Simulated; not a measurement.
# Cd2Pb2Ca, PBE with spin-orbit coupling: a self-consistent calculation at fixed positions

Program: an electronic-structure code (development build), plane waves with its own PAW datasets. The cell is a known structure type with other elements put in, then strained and with its atoms displaced. It was generated, and needn't be a real material.

## Input

Lengths are in Å, energies in eV and positions fractional. Keys for the starting density, mixing and convergence are left out.

```yaml
crystal:
  lattice:
    - [2.460051, 4.15766, -0.04376]
    - [-2.335247, 4.085604, -0.038896]
    - [-0.007948, -0.077983, 7.804333]
  atoms:
    - { symbol: Cd, position: [0.396474, 0.25333, 0.61822] }
    - { symbol: Cd, position: [0.677223, 0.620524, 0.336289] }
    - { symbol: Pb, position: [0.329509, 0.284836, 0.237777] }
    - { symbol: Pb, position: [0.666355, 0.652487, 0.76362] }
    - { symbol: Ca, position: [0.03919, 0.933638, 0.948811] }
kpoints:
  mp_grid: { grid: [4, 5, 3], shift: [0.0, 0.0, 0.5] }
magnetization:
  noncollinear: true
  spin_orbit: true
scf:
  occupations: { method: cold, width: 0.0915 }
hamiltonian:
  pseudopotentials: { kind: paw_fr }
  xc: pbe
basis:
  ecutwfc: 420
```

## Result

- Free energy: -42221.5247 eV per cell, -8444.3049 eV per atom (its zero depends on the PAW datasets)
- Energy extrapolated to zero smearing: -42221.5246 eV per cell
- Valence electrons: 78
- k-points at the start of the run: 31
- Spin: spinor wavefunctions, with every site's spin moment under 0.01 μB

Electrons near each atom are the smooth valence density's integral over a sphere (radii in Å: Cd 1.40, Pb 1.40, Ca 1.40). The spheres may overlap, only waves up to 11 Å⁻¹ are summed, and the values aren't ionic charges.

| Atom | Electrons |
|---|---|
| Cd 1 | 18.73 |
| Cd 2 | 18.71 |
| Pb 3 | 12.16 |
| Pb 4 | 12.22 |
| Ca 5 | 8.40 |

Long-wave Fourier components of the smooth valence density, as its integral over the cell times exp(-iG·r), in electrons:

| h k l | d, Å | Re | Im |
|---|---|---|---|
| 0 0 1 | 7.803 | -13.0 | -0.54 |
| 1 0 0 | 4.199 | -22.8 | 2.84 |
| 1 1 0 | 4.120 | -18.8 | -3.62 |
| 0 1 0 | 4.090 | -13.3 | -3.69 |
| 0 0 2 | 3.902 | -19.3 | 2.48 |
| 1 0 -1 | 3.715 | 15.0 | -1.05 |
| 1 0 1 | 3.680 | 20.1 | -2.32 |
| 1 1 -1 | 3.674 | 20.9 | -3.60 |
| 0 1 -1 | 3.635 | 8.57 | 0.35 |
| 1 1 1 | 3.613 | 6.93 | 2.00 |
| 0 1 1 | 3.610 | 12.9 | 15.9 |
| 1 0 -2 | 2.875 | 32.4 | -15.4 |
| 1 1 -2 | 2.861 | -9.11 | 1.44 |
| 1 0 2 | 2.842 | -6.52 | 1.19 |

This state isn't known to be the ground state.
